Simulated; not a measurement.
# Pd2SmAl3, a composed functional: a self-consistent calculation at fixed positions

Program: an electronic-structure code (development build), plane waves with its own PAW datasets. The cell matches entry 1522065 of the Crystallography Open Database, at 1.001 times its volume per atom.

## Input

Lengths are in Å, energies in eV and positions fractional. Keys for the starting density, mixing and convergence are left out.

```yaml
crystal:
  lattice:
    - [5.415366, 0.0, 0.0]
    - [-2.707683, 4.68984241, 0.0]
    - [0.0, 0.0, 4.20146806]
  atoms:
    - { symbol: Pd, position: [0.3333, 0.6667, 0.0] }
    - { symbol: Pd, position: [0.6666, 0.3333, 0.0] }
    - { symbol: Sm, position: [0.0, 0.0, 0.0] }
    - { symbol: Al, position: [0.5, 0.0, 0.5] }
    - { symbol: Al, position: [0.5, 0.5, 0.5] }
    - { symbol: Al, position: [0.0, 0.5, 0.5] }
kpoints:
  mp_grid: { grid: [4, 4, 4], shift: [0.0, 0.0, 0.0] }
magnetization:
  spin_polarized: false
scf:
  occupations: { method: fermi_dirac }
  lower_state_search: "off"
hamiltonian:
  pseudopotentials: { kind: paw }
  xc: { exchange: { rpw86: 0.35, b88: 0.65 }, correlation: lyp }
basis:
  ecutwfc: 420
```

## Result

- Free energy: -23901.9293 eV per cell, -3983.6549 eV per atom (its zero depends on the PAW datasets)
- Energy extrapolated to zero smearing: -23901.6675 eV per cell
- Valence electrons: 61
- k-points at the start of the run: 21
- Spin: not polarised

Electrons near each atom are the smooth valence density's integral over a sphere (radii in Å: Pd 1.40, Sm 1.40, Al 1.40). The spheres may overlap, only waves up to 11 Å⁻¹ are summed, and the values aren't ionic charges.

| Atom | Electrons |
|---|---|
| Pd 1 | 17.52 |
| Pd 2 | 17.52 |
| Sm 3 | 13.70 |
| Al 4 | 2.33 |
| Al 5 | 2.33 |
| Al 6 | 2.33 |

Long-wave Fourier components of the smooth valence density, as its integral over the cell times exp(-iG·r), in electrons:

| h k l | d, Å | Re | Im |
|---|---|---|---|
| 1 0 0 | 4.690 | -4.53 | 0.00 |
| 1 -1 0 | 4.690 | -4.53 | 0.00 |
| 0 1 0 | 4.690 | -4.53 | 0.00 |
| 0 0 1 | 4.202 | 35.9 | 0.00 |
| 1 0 1 | 3.129 | -2.42 | 0.00 |
| 1 0 -1 | 3.129 | -2.42 | 0.00 |
| 1 -1 1 | 3.129 | -2.42 | 0.00 |
| 1 -1 -1 | 3.129 | -2.42 | 0.00 |
| 0 1 1 | 3.129 | -2.42 | 0.00 |
| 0 1 -1 | 3.129 | -2.42 | 0.00 |
| 2 -1 0 | 2.708 | 28.8 | 0.01 |
| 1 1 0 | 2.708 | 28.8 | 0.01 |
| 1 -2 0 | 2.708 | 28.8 | 0.01 |
| 2 0 0 | 2.345 | -2.51 | -0.01 |

A later search on this cell and these settings reached a state 3.0 meV per atom lower, so the state above isn't the ground state.
